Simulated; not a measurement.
# Cs2Pr2Cd2Te6, r2SCAN: a self-consistent calculation at fixed positions

Program: an electronic-structure code (development build), plane waves with its own PAW datasets. The cell is a slab in vacuum. It was generated, and needn't be a real material.

## Input

Lengths are in Å, energies in eV and positions fractional. Keys for the starting density, mixing and convergence are left out.

```yaml
crystal:
  lattice:
    - [8.701772, 0.0, 0.0]
    - [-0.077658, 11.956973, 0.0]
    - [0.0, 0.0, 21.26781697]
  atoms:
    - { symbol: Cs, position: [0.614417, 0.72273, 0.56785552] }
    - { symbol: Cs, position: [0.533787, 0.228594, 0.448355] }
    - { symbol: Pr, position: [0.09251, 0.497297, 0.51365015] }
    - { symbol: Pr, position: [0.043562, 0.973156, 0.52524741] }
    - { symbol: Cd, position: [0.088398, 0.245307, 0.3996649] }
    - { symbol: Cd, position: [0.934974, 0.730947, 0.42068455] }
    - { symbol: Te, position: [0.945282, 0.254644, 0.53130361] }
    - { symbol: Te, position: [0.161426, 0.761576, 0.49870065] }
    - { symbol: Te, position: [0.391015, 0.414448, 0.59577761] }
    - { symbol: Te, position: [0.764326, 0.919784, 0.43224138] }
    - { symbol: Te, position: [0.772587, 0.540464, 0.42631065] }
    - { symbol: Te, position: [0.410031, 0.020751, 0.6003351] }
kpoints:
  mp_grid: { grid: [2, 2, 1], shift: [0.5, 0.0, 0.0] }
magnetization:
  spin_polarized: false
scf:
  occupations: { method: fermi_dirac }
hamiltonian:
  pseudopotentials: { kind: paw }
  xc: r2scan
efield:
  axis: 3
  dipole_correction: true
  amplitude: -0.141
basis:
  ecutwfc: 500
```

## Result

- Free energy: -83777.0505 eV per cell, -6981.4209 eV per atom (its zero depends on the PAW datasets)
- Energy extrapolated to zero smearing: -83776.6118 eV per cell
- Valence electrons: 180
- k-points at the start of the run: 2
- Spin: not polarised

Electrons near each atom are the smooth valence density's integral over a sphere (radii in Å: Cs 1.40, Pr 1.40, Cd 1.40, Te 1.40). The spheres may overlap, only waves up to 11 Å⁻¹ are summed, and the values aren't ionic charges.

| Atom | Electrons |
|---|---|
| Cs 1 | 6.67 |
| Cs 2 | 6.66 |
| Pr 3 | 10.26 |
| Pr 4 | 10.33 |
| Cd 5 | 18.60 |
| Cd 6 | 18.83 |
| Te 7 | 14.08 |
| Te 8 | 14.30 |
| Te 9 | 13.99 |
| Te 10 | 14.12 |
| Te 11 | 14.09 |
| Te 12 | 13.96 |

Long-wave Fourier components of the smooth valence density, as its integral over the cell times exp(-iG·r), in electrons:

| h k l | d, Å | Re | Im |
|---|---|---|---|
| 0 0 1 | 21.268 | -160 | -9.42 |
| 0 1 0 | 11.957 | -0.91 | 2.76 |
| 0 0 2 | 10.634 | 110 | 16.7 |
| 0 1 1 | 10.423 | 6.50 | -1.67 |
| 0 1 -1 | 10.423 | -4.50 | -8.04 |
| 1 0 0 | 8.702 | 41.4 | -0.65 |
| 1 0 1 | 8.054 | -21.4 | -28.2 |
| 1 0 -1 | 8.054 | -59.5 | 27.8 |
| 0 1 2 | 7.946 | -11.8 | 4.75 |
| 0 1 -2 | 7.946 | 9.64 | 14.6 |
| 0 0 3 | 7.089 | -46.9 | -19.8 |
| 1 -1 0 | 7.058 | 15.2 | -7.43 |
| 1 1 0 | 7.014 | -22.4 | 5.65 |
| 1 0 2 | 6.734 | 5.17 | 45.3 |

This state isn't known to be the ground state.
